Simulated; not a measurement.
# I6Hg2Bi2, a composed functional: a self-consistent calculation at fixed positions

Program: an electronic-structure code (development build), plane waves with its own PAW datasets. The cell is disordered. It was generated, and needn't be a real material.

## Input

Lengths are in Å, energies in eV and positions fractional. Keys for the starting density, mixing and convergence are left out.

```yaml
crystal:
  lattice:
    - [8.14957, 0.734395, 1.646126]
    - [0.112359, 7.67556, -0.639077]
    - [1.520078, 0.086404, 6.760863]
  atoms:
    - { symbol: I, position: [0.214192, 0.664939, 0.670279] }
    - { symbol: I, position: [0.953343, 0.004741, 0.136237] }
    - { symbol: Hg, position: [0.568212, 0.886311, 0.488549] }
    - { symbol: Hg, position: [0.758414, 0.339272, 0.528206] }
    - { symbol: I, position: [0.321051, 0.223945, 0.881427] }
    - { symbol: I, position: [0.582571, 0.262545, 0.160655] }
    - { symbol: I, position: [0.856947, 0.578352, 0.105106] }
    - { symbol: I, position: [0.253594, 0.002037, 0.336906] }
    - { symbol: Bi, position: [0.840337, 0.950181, 0.721098] }
    - { symbol: Bi, position: [0.506643, 0.662674, 0.934612] }
kpoints:
  mp_grid: { grid: [3, 3, 3], shift: [0.0, 0.5, 0.0] }
magnetization:
  spin_polarized: false
scf:
  occupations: { method: fermi_dirac }
  lower_state_search: "off"
hamiltonian:
  pseudopotentials: { kind: paw }
  xc: { exchange: r2scan, correlation: pbesol }
basis:
  ecutwfc: 500
```

## Result

- Free energy: -97759.6156 eV per cell, -9775.9616 eV per atom (its zero depends on the PAW datasets)
- Energy extrapolated to zero smearing: -97759.4831 eV per cell
- Valence electrons: 172
- k-points at the start of the run: 14
- Spin: not polarised

Electrons near each atom are the smooth valence density's integral over a sphere (radii in Å: I 1.40, Hg 1.40, Bi 1.40). The spheres may overlap, only waves up to 11 Å⁻¹ are summed, and the values aren't ionic charges.

| Atom | Electrons |
|---|---|
| I 1 | 15.02 |
| I 2 | 15.02 |
| Hg 3 | 18.42 |
| Hg 4 | 18.43 |
| I 5 | 15.03 |
| I 6 | 15.01 |
| I 7 | 15.01 |
| I 8 | 15.01 |
| Bi 9 | 12.50 |
| Bi 10 | 12.46 |

Long-wave Fourier components of the smooth valence density, as its integral over the cell times exp(-iG·r), in electrons:

| h k l | d, Å | Re | Im |
|---|---|---|---|
| 0 1 0 | 7.628 | 20.4 | 0.93 |
| 1 0 0 | 7.564 | -14.4 | 17.3 |
| 0 0 1 | 6.290 | -0.48 | -3.23 |
| 1 0 1 | 6.289 | 18.8 | -9.21 |
| 1 1 0 | 5.736 | 11.2 | -4.12 |
| 0 1 -1 | 5.138 | -1.17 | 5.80 |
| 1 -1 0 | 5.068 | -3.47 | -15.5 |
| 1 -1 1 | 4.871 | 9.51 | -13.0 |
| 1 1 1 | 4.834 | -23.2 | 12.3 |
| 0 1 1 | 4.610 | -26.6 | -18.9 |
| 1 0 -1 | 4.074 | -4.94 | -1.74 |
| 2 0 1 | 4.074 | 21.7 | 5.75 |
| 1 1 -1 | 3.819 | 12.6 | 11.7 |
| 0 2 0 | 3.814 | 0.64 | 1.46 |

This state isn't known to be the ground state.
